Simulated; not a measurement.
# N2Li4H2Zr2Sn2Pd2, r2SCAN: a self-consistent calculation at fixed positions

Program: an electronic-structure code (development build), plane waves with its own PAW datasets. The cell is a stack of two films. It was generated, and needn't be a real material.

## Input

Lengths are in Å, energies in eV and positions fractional. Keys for the starting density, mixing and convergence are left out.

```yaml
crystal:
  lattice:
    - [3.885152, -0.000371, 0.000439]
    - [-1.942254, -3.363676, -0.000624]
    - [0.002094, 0.002227, 18.510136]
  atoms:
    - { symbol: "N", position: [0.664013, 0.714706, 0.186987] }
    - { symbol: "N", position: [0.101901, 0.429357, 0.344986] }
    - { symbol: Li, position: [0.750074, 0.786871, 0.031868] }
    - { symbol: Li, position: [0.045852, 0.432045, 0.20247] }
    - { symbol: Li, position: [0.375224, 0.008967, 0.129002] }
    - { symbol: Li, position: [0.71044, 0.713349, 0.301455] }
    - { symbol: H, position: [0.018393, 0.381633, 0.077703] }
    - { symbol: H, position: [0.482625, 0.217358, 0.257302] }
    - { symbol: Zr, position: [0.797295, 0.967437, 0.64876] }
    - { symbol: Zr, position: [0.125788, 0.634164, 0.945262] }
    - { symbol: Sn, position: [0.675192, 0.899032, 0.441696] }
    - { symbol: Sn, position: [0.165101, 0.672782, 0.721088] }
    - { symbol: Pd, position: [0.066306, 0.640654, 0.516813] }
    - { symbol: Pd, position: [0.398511, 0.362694, 0.794523] }
kpoints:
  mp_grid: { grid: [5, 5, 1], shift: [0.0, 0.0, 0.5] }
magnetization:
  spin_polarized: false
scf:
  occupations: { method: fermi_dirac, width: 0.0522 }
  lower_state_search: "off"
hamiltonian:
  pseudopotentials: { kind: paw }
  xc: r2scan
total_charge: 1
basis:
  ecutwfc: 500
```

## Result

- Free energy: -36059.9312 eV per cell, -2575.7094 eV per atom (its zero depends on the PAW datasets)
- Energy extrapolated to zero smearing: -36059.8757 eV per cell
- Valence electrons: 111
- k-points at the start of the run: 13
- Spin: not polarised

Electrons near each atom are the smooth valence density's integral over a sphere (radii in Å: N 1.02, Li 1.40, H 0.66, Zr 1.40, Sn 1.40, Pd 1.40). The spheres may overlap, only waves up to 11 Å⁻¹ are summed, and the values aren't ionic charges.

| Atom | Electrons |
|---|---|
| N 1 | 4.44 |
| N 2 | 4.32 |
| Li 3 | 2.75 |
| Li 4 | 2.82 |
| Li 5 | 2.55 |
| Li 6 | 2.89 |
| H 7 | 0.56 |
| H 8 | 0.45 |
| Zr 9 | 10.04 |
| Zr 10 | 9.62 |
| Sn 11 | 12.10 |
| Sn 12 | 12.88 |
| Pd 13 | 17.26 |
| Pd 14 | 17.30 |

Long-wave Fourier components of the smooth valence density, as its integral over the cell times exp(-iG·r), in electrons:

| h k l | d, Å | Re | Im |
|---|---|---|---|
| 0 0 1 | 18.510 | -19.2 | 22.5 |
| 0 0 2 | 9.255 | -2.87 | 2.63 |
| 0 0 3 | 6.170 | -11.5 | -14.4 |
| 0 0 4 | 4.628 | 22.1 | 10.6 |
| 0 0 5 | 3.702 | -2.18 | 9.84 |
| 1 0 0 | 3.365 | 9.55 | -8.08 |
| 1 -1 0 | 3.364 | -7.30 | 9.86 |
| 0 1 0 | 3.364 | -15.7 | 23.4 |
| 1 0 1 | 3.311 | 6.05 | -8.49 |
| 1 0 -1 | 3.310 | -26.3 | -7.99 |
| 1 -1 1 | 3.310 | 14.5 | -7.38 |
| 0 1 -1 | 3.310 | -7.72 | -4.82 |
| 1 -1 -1 | 3.310 | 2.91 | -8.04 |
| 0 1 1 | 3.309 | -3.51 | -19.4 |

This state isn't known to be the ground state.
